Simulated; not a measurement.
# PtGa2InH3Ca, PBE: a self-consistent calculation at fixed positions

Program: an electronic-structure code (development build), plane waves with its own PAW datasets. The cell is a stack of two films. It was generated, and needn't be a real material.

## Input

Lengths are in Å, energies in eV and positions fractional. Keys for the starting density, mixing and convergence are left out.

```yaml
crystal:
  lattice:
    - [4.270505, 0.031747, 0.008911]
    - [-0.031747, -4.271071, 0.001286]
    - [0.016429, -0.002372, 7.912877]
  atoms:
    - { symbol: Pt, position: [0.194759, 0.003238, 0.095866] }
    - { symbol: Ga, position: [0.685965, 0.006645, 0.285636] }
    - { symbol: Ga, position: [0.19144, 0.483814, 0.28945] }
    - { symbol: In, position: [0.700503, 0.255792, 0.555814] }
    - { symbol: H, position: [0.214556, 0.26481, 0.826087] }
    - { symbol: H, position: [0.716784, 0.770326, 0.821394] }
    - { symbol: H, position: [0.217691, 0.73955, 0.562002] }
    - { symbol: Ca, position: [0.203588, 0.765305, 0.818423] }
kpoints:
  mp_grid: { grid: [4, 4, 3], shift: [0.0, 0.0, 0.0] }
magnetization:
  spin_polarized: false
scf:
  occupations: { method: fermi_dirac }
  lower_state_search: "off"
hamiltonian:
  pseudopotentials: { kind: paw }
  xc: pbe
basis:
  ecutwfc: 420
```

## Result

- Free energy: -27549.4074 eV per cell, -3443.6759 eV per atom (its zero depends on the PAW datasets)
- Energy extrapolated to zero smearing: -27549.3754 eV per cell
- Valence electrons: 70
- k-points at the start of the run: 26
- Spin: not polarised

Electrons near each atom are the smooth valence density's integral over a sphere (radii in Å: Pt 1.40, Ga 1.40, In 1.40, H 0.66, Ca 1.40). The spheres may overlap, only waves up to 11 Å⁻¹ are summed, and the values aren't ionic charges.

| Atom | Electrons |
|---|---|
| Pt 1 | 17.02 |
| Ga 2 | 12.06 |
| Ga 3 | 11.86 |
| In 4 | 11.38 |
| H 5 | 0.61 |
| H 6 | 0.62 |
| H 7 | 0.59 |
| Ca 8 | 8.80 |

Long-wave Fourier components of the smooth valence density, as its integral over the cell times exp(-iG·r), in electrons:

| h k l | d, Å | Re | Im |
|---|---|---|---|
| 0 0 1 | 7.913 | 0.72 | -18.7 |
| 0 1 0 | 4.271 | 14.3 | -3.30 |
| 1 0 0 | 4.270 | 3.69 | -11.7 |
| 0 0 2 | 3.956 | -11.4 | -3.01 |
| 1 0 1 | 3.764 | 2.95 | -20.9 |
| 0 1 1 | 3.759 | 6.61 | 3.46 |
| 0 1 -1 | 3.757 | 16.4 | 17.5 |
| 1 0 -1 | 3.751 | 10.6 | -18.3 |
| 1 -1 0 | 3.042 | -14.2 | 2.33 |
| 1 1 0 | 2.997 | 8.24 | 9.39 |
| 1 0 2 | 2.908 | -2.01 | 3.86 |
| 0 1 2 | 2.903 | -4.88 | -17.1 |
| 0 1 -2 | 2.901 | 10.7 | 1.91 |
| 1 0 -2 | 2.896 | -0.11 | 5.45 |

This state isn't known to be the ground state.
